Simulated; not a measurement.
# BrNC7H4, revPBE: a self-consistent calculation at fixed positions

Program: an electronic-structure code (development build), plane waves with its own PAW datasets. The cell is strained, with displaced atoms. It was generated, and needn't be a real material.

## Input

Lengths are in Å, energies in eV and positions fractional. Keys for the starting density, mixing and convergence are left out.

```yaml
crystal:
  lattice:
    - [4.819761, 4.360976, -0.011307]
    - [4.783675, -4.320991, -0.030151]
    - [0.105517, -0.008583, -4.093245]
  atoms:
    - { symbol: Br, position: [0.084309, 0.127573, 0.576658] }
    - { symbol: "N", position: [0.434273, 0.414532, 0.782407] }
    - { symbol: C, position: [0.652726, 0.664866, 0.074981] }
    - { symbol: C, position: [0.590245, 0.872605, 0.174141] }
    - { symbol: C, position: [0.870498, 0.599775, 0.153615] }
    - { symbol: H, position: [0.453507, 0.904845, 0.038312] }
    - { symbol: H, position: [0.916167, 0.451332, 0.060928] }
    - { symbol: C, position: [0.729833, 0.998627, 0.290646] }
    - { symbol: C, position: [0.996012, 0.731273, 0.319801] }
    - { symbol: H, position: [0.650678, 0.169011, 0.35008] }
    - { symbol: H, position: [0.160407, 0.659337, 0.375743] }
    - { symbol: C, position: [0.927331, 0.932177, 0.407669] }
    - { symbol: C, position: [0.519116, 0.531347, 0.895348] }
kpoints:
  mp_grid: { grid: [3, 3, 5], shift: [0.5, 0.5, 0.5] }
magnetization:
  spin_polarized: false
scf:
  occupations: { method: fermi_dirac, width: 0.1144 }
  lower_state_search: "off"
hamiltonian:
  pseudopotentials: { kind: paw }
  xc: revpbe
basis:
  ecutwfc: 420
```

## Result

- Free energy: -4997.1266 eV per cell, -384.3944 eV per atom (its zero depends on the PAW datasets)
- Energy extrapolated to zero smearing: -4997.1266 eV per cell
- Valence electrons: 44
- k-points at the start of the run: 23
- Spin: not polarised

Electrons near each atom are the smooth valence density's integral over a sphere (radii in Å: Br 1.40, N 1.02, C 1.06, H 0.66). The spheres may overlap, only waves up to 11 Å⁻¹ are summed, and the values aren't ionic charges.

| Atom | Electrons |
|---|---|
| Br 1 | 6.26 |
| N 2 | 5.44 |
| C 3 | 4.55 |
| C 4 | 4.70 |
| C 5 | 4.53 |
| H 6 | 0.91 |
| H 7 | 0.93 |
| C 8 | 4.61 |
| C 9 | 4.60 |
| H 10 | 0.76 |
| H 11 | 0.81 |
| C 12 | 4.59 |
| C 13 | 5.11 |

Long-wave Fourier components of the smooth valence density, as its integral over the cell times exp(-iG·r), in electrons:

| h k l | d, Å | Re | Im |
|---|---|---|---|
| 1 0 0 | 6.466 | 0.81 | 8.30 |
| 0 1 0 | 6.412 | 0.61 | 6.95 |
| 1 1 0 | 4.800 | -0.31 | 2.65 |
| 1 -1 0 | 4.341 | 12.7 | 1.13 |
| 0 0 1 | 4.093 | 0.95 | -7.44 |
| 0 1 1 | 3.487 | 0.85 | -2.15 |
| 1 0 1 | 3.485 | -0.52 | -1.92 |
| 1 0 -1 | 3.432 | -18.9 | 9.36 |
| 0 1 -1 | 3.414 | -18.2 | 10.3 |
| 2 0 0 | 3.233 | 8.38 | -1.64 |
| 0 2 0 | 3.206 | 5.21 | -1.86 |
| 1 1 1 | 3.162 | -0.82 | 3.33 |
| 1 1 -1 | 3.069 | -6.98 | -12.4 |
| 2 1 0 | 3.010 | -2.28 | -3.65 |

This state isn't known to be the ground state.
